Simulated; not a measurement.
# SeLu, a composed functional: a self-consistent calculation at fixed positions

Program: an electronic-structure code (development build), plane waves with its own PAW datasets. The cell is a known structure type with other elements put in, then strained and with its atoms displaced. It was generated, and needn't be a real material.

## Input

Lengths are in Å, energies in eV and positions fractional. Keys for the starting density, mixing and convergence are left out.

```yaml
crystal:
  lattice:
    - [-4.5e-05, 2.898243, 2.894963]
    - [2.894259, 0.000606, 2.894311]
    - [2.888284, 2.891616, 0.006582]
  atoms:
    - { symbol: Se, position: [0.506787, 0.499896, 0.503484] }
    - { symbol: Lu, position: [0.99137, 0.954786, 0.989329] }
kpoints:
  mp_grid: { grid: [5, 5, 5], shift: [0.5, 0.0, 0.5] }
magnetization:
  spin_polarized: false
scf:
  occupations: { method: fermi_dirac }
  lower_state_search: "off"
hamiltonian:
  pseudopotentials: { kind: paw }
  xc: { exchange: r2scan, correlation: pbe }
basis:
  ecutwfc: 500
```

## Result

- Free energy: -20222.5091 eV per cell, -10111.2546 eV per atom (its zero depends on the PAW datasets)
- Energy extrapolated to zero smearing: -20222.4862 eV per cell
- Valence electrons: 41
- k-points at the start of the run: 63
- Spin: not polarised

Electrons near each atom are the smooth valence density's integral over a sphere (radii in Å: Se 1.40, Lu 1.40). The spheres may overlap, only waves up to 11 Å⁻¹ are summed, and the values aren't ionic charges.

| Atom | Electrons |
|---|---|
| Se 1 | 15.24 |
| Lu 2 | 22.82 |

Long-wave Fourier components of the smooth valence density, as its integral over the cell times exp(-iG·r), in electrons:

| h k l | d, Å | Re | Im |
|---|---|---|---|
| 1 0 0 | 3.343 | 6.50 | 1.50 |
| 1 1 1 | 3.343 | 5.06 | 7.98 |
| 0 1 0 | 3.342 | 5.77 | 5.12 |
| 0 0 1 | 3.333 | 6.47 | 1.48 |
| 1 0 1 | 2.895 | 27.3 | 1.36 |
| 1 1 0 | 2.891 | 26.4 | 5.14 |
| 0 1 1 | 2.891 | 26.4 | 5.57 |
| 2 1 1 | 2.048 | 19.4 | 4.86 |
| 1 -1 0 | 2.048 | 20.5 | -3.27 |
| 1 2 1 | 2.047 | 17.9 | 7.67 |
| 1 1 2 | 2.043 | 19.4 | 5.16 |
| 0 1 -1 | 2.043 | 20.5 | 2.94 |
| 1 0 -1 | 2.042 | 20.7 | -0.33 |
| 2 0 1 | 1.747 | 4.00 | 2.58 |

This state isn't known to be the ground state.
